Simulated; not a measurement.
# PtSe5SbCa, PBEsol: a self-consistent calculation at fixed positions

Program: an electronic-structure code (development build), plane waves with its own PAW datasets. The cell is a crystal's, with a point defect. It was generated, and needn't be a real material.

## Input

Lengths are in Å, energies in eV and positions fractional. Keys for the starting density, mixing and convergence are left out.

```yaml
crystal:
  lattice:
    - [6.606759, 0.048115, 0.02402]
    - [-3.261711, 5.722174, -0.014134]
    - [-3.266906, 1.889047, 6.223815]
  atoms:
    - { symbol: Pt, position: [0.993489, 0.001643, 0.994595] }
    - { symbol: Se, position: [0.24756, 0.108871, 0.788878] }
    - { symbol: Se, position: [0.907654, 0.365854, 0.787854] }
    - { symbol: Sb, position: [0.640996, 0.762049, 0.792246] }
    - { symbol: Se, position: [0.75921, 0.899925, 0.20968] }
    - { symbol: Se, position: [0.101401, 0.642924, 0.220519] }
    - { symbol: Se, position: [0.368307, 0.243636, 0.217432] }
    - { symbol: Ca, position: [0.496681, 0.505746, 0.48565] }
kpoints:
  mp_grid: { grid: [3, 4, 3], shift: [0.5, 0.5, 0.0] }
magnetization:
  spin_polarized: false
scf:
  occupations: { method: gaussian, width: 0.0614 }
  lower_state_search: "off"
hamiltonian:
  pseudopotentials: { kind: paw }
  xc: pbesol
total_charge: 1
basis:
  ecutwfc: 420
```

## Result

- Free energy: -47711.3585 eV per cell, -5963.9198 eV per atom (its zero depends on the PAW datasets)
- Energy extrapolated to zero smearing: -47711.3477 eV per cell
- Valence electrons: 122
- k-points at the start of the run: 18
- Spin: not polarised

Electrons near each atom are the smooth valence density's integral over a sphere (radii in Å: Pt 1.40, Se 1.40, Sb 1.40, Ca 1.40). The spheres may overlap, only waves up to 11 Å⁻¹ are summed, and the values aren't ionic charges.

| Atom | Electrons |
|---|---|
| Pt 1 | 17.52 |
| Se 2 | 14.81 |
| Se 3 | 14.81 |
| Sb 4 | 12.98 |
| Se 5 | 14.86 |
| Se 6 | 14.78 |
| Se 7 | 14.75 |
| Ca 8 | 8.53 |

Long-wave Fourier components of the smooth valence density, as its integral over the cell times exp(-iG·r), in electrons:

| h k l | d, Å | Re | Im |
|---|---|---|---|
| 0 0 1 | 6.236 | 26.9 | -2.14 |
| 1 0 0 | 5.517 | 14.0 | -1.04 |
| 0 1 0 | 5.494 | 12.8 | -1.77 |
| 1 -1 -1 | 5.435 | 14.3 | 1.87 |
| 0 1 1 | 4.894 | 35.8 | 0.05 |
| 1 0 -1 | 4.894 | 30.6 | -1.26 |
| 1 -1 0 | 4.877 | 31.2 | -0.17 |
| 1 0 1 | 3.642 | 13.6 | 4.01 |
| 0 1 -1 | 3.629 | 9.83 | -1.08 |
| 1 -1 -2 | 3.602 | 12.9 | 1.78 |
| 1 1 0 | 3.335 | -14.0 | 3.16 |
| 2 -1 -1 | 3.303 | -16.5 | -0.83 |
| 1 -2 -1 | 3.293 | -9.99 | 0.73 |
| 1 -1 1 | 3.136 | 4.96 | -0.57 |

This state isn't known to be the ground state.
